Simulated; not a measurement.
# I4Fe4Al10Pt5Li5, a composed functional: a self-consistent calculation at fixed positions

Program: an electronic-structure code (development build), plane waves with its own PAW datasets. The cell is a stack of two films. It was generated, and needn't be a real material.

## Input

Lengths are in Å, energies in eV and positions fractional. Keys for the starting density, mixing and convergence are left out.

```yaml
crystal:
  lattice:
    - [4.186654, -0.002431, 0.00698]
    - [-2.091222, -3.615529, -0.002741]
    - [0.052555, -0.006509, 31.484151]
  atoms:
    - { symbol: I, position: [0.080773, 0.837548, 0.029147] }
    - { symbol: I, position: [0.42083, 0.530187, 0.117876] }
    - { symbol: I, position: [0.728839, 0.168291, 0.228962] }
    - { symbol: I, position: [0.057337, 0.790715, 0.334435] }
    - { symbol: Fe, position: [0.748295, 0.202413, 0.078957] }
    - { symbol: Fe, position: [0.063175, 0.823967, 0.184871] }
    - { symbol: Fe, position: [0.429142, 0.469167, 0.283631] }
    - { symbol: Fe, position: [0.725795, 0.168615, 0.382161] }
    - { symbol: Al, position: [0.366876, 0.049905, 0.531881] }
    - { symbol: Al, position: [0.082, 0.426741, 0.638824] }
    - { symbol: Al, position: [0.735602, 0.814685, 0.748439] }
    - { symbol: Al, position: [0.332661, 0.060743, 0.870023] }
    - { symbol: Al, position: [0.071704, 0.418557, 0.974176] }
    - { symbol: Al, position: [0.055539, 0.444957, 0.467128] }
    - { symbol: Al, position: [0.746136, 0.782096, 0.582692] }
    - { symbol: Al, position: [0.411511, 0.125935, 0.698635] }
    - { symbol: Al, position: [0.049173, 0.466886, 0.808889] }
    - { symbol: Al, position: [0.723625, 0.777249, 0.929599] }
    - { symbol: Pt, position: [0.344635, 0.084531, 0.445041] }
    - { symbol: Pt, position: [0.97499, 0.417356, 0.549631] }
    - { symbol: Pt, position: [0.747773, 0.797017, 0.667529] }
    - { symbol: Pt, position: [0.346531, 0.109058, 0.786723] }
    - { symbol: Pt, position: [0.095087, 0.461578, 0.894585] }
    - { symbol: Li, position: [0.654142, 0.764535, 0.493637] }
    - { symbol: Li, position: [0.369383, 0.110001, 0.612407] }
    - { symbol: Li, position: [0.07564, 0.495574, 0.722323] }
    - { symbol: Li, position: [0.755654, 0.826211, 0.837359] }
    - { symbol: Li, position: [0.358219, 0.114677, 0.958062] }
kpoints:
  mp_grid: { grid: [5, 5, 1], shift: [0.0, 0.5, 0.5] }
magnetization:
  spin_polarized: false
scf:
  occupations: { method: methfessel_paxton, width: 0.1188 }
  lower_state_search: "off"
hamiltonian:
  pseudopotentials: { kind: paw }
  xc: { exchange: r2scan, correlation: pbe }
basis:
  ecutwfc: 500
```

## Result

- Free energy: -117153.8140 eV per cell, -4184.0648 eV per atom (its zero depends on the PAW datasets)
- Energy extrapolated to zero smearing: -117153.8152 eV per cell
- Valence electrons: 267
- k-points at the start of the run: 13
- Spin: not polarised

Electrons near each atom are the smooth valence density's integral over a sphere (radii in Å: I 1.40, Fe 1.40, Al 1.40, Pt 1.40, Li 1.40). The spheres may overlap, only waves up to 11 Å⁻¹ are summed, and the values aren't ionic charges.

| Atom | Electrons |
|---|---|
| I 1 | 15.23 |
| I 2 | 15.13 |
| I 3 | 15.11 |
| I 4 | 15.10 |
| Fe 5 | 15.39 |
| Fe 6 | 15.12 |
| Fe 7 | 15.14 |
| Fe 8 | 15.25 |
| Al 9 | 2.64 |
| Al 10 | 2.34 |
| Al 11 | 2.32 |
| Al 12 | 2.52 |
| Al 13 | 2.40 |
| Al 14 | 2.39 |
| Al 15 | 2.42 |
| Al 16 | 2.33 |
| Al 17 | 2.43 |
| Al 18 | 2.29 |
| Pt 19 | 17.15 |
| Pt 20 | 17.44 |
| Pt 21 | 17.34 |
| Pt 22 | 17.31 |
| Pt 23 | 17.38 |
| Li 24 | 3.12 |
| Li 25 | 3.23 |
| Li 26 | 3.23 |
| Li 27 | 3.19 |
| Li 28 | 3.39 |

Long-wave Fourier components of the smooth valence density, as its integral over the cell times exp(-iG·r), in electrons:

| h k l | d, Å | Re | Im |
|---|---|---|---|
| 0 0 1 | 31.484 | -0.42 | -26.7 |
| 0 0 2 | 15.742 | -9.72 | -2.82 |
| 0 0 3 | 10.495 | -2.67 | -9.62 |
| 0 0 4 | 7.871 | -10.5 | -12.3 |
| 0 0 5 | 6.297 | -8.85 | -11.6 |
| 0 0 6 | 5.247 | -11.5 | -14.3 |
| 0 0 7 | 4.498 | -19.7 | 2.81 |
| 0 0 8 | 3.936 | -22.5 | -24.4 |
| 1 0 0 | 3.625 | 15.2 | -3.36 |
| 1 -1 0 | 3.622 | -20.4 | -20.5 |
| 0 1 0 | 3.617 | 9.48 | -11.3 |
| 1 0 1 | 3.603 | 15.1 | -6.44 |
| 1 0 -1 | 3.600 | -0.50 | -17.0 |
| 1 -1 1 | 3.599 | -6.65 | 13.3 |

This state isn't known to be the ground state.
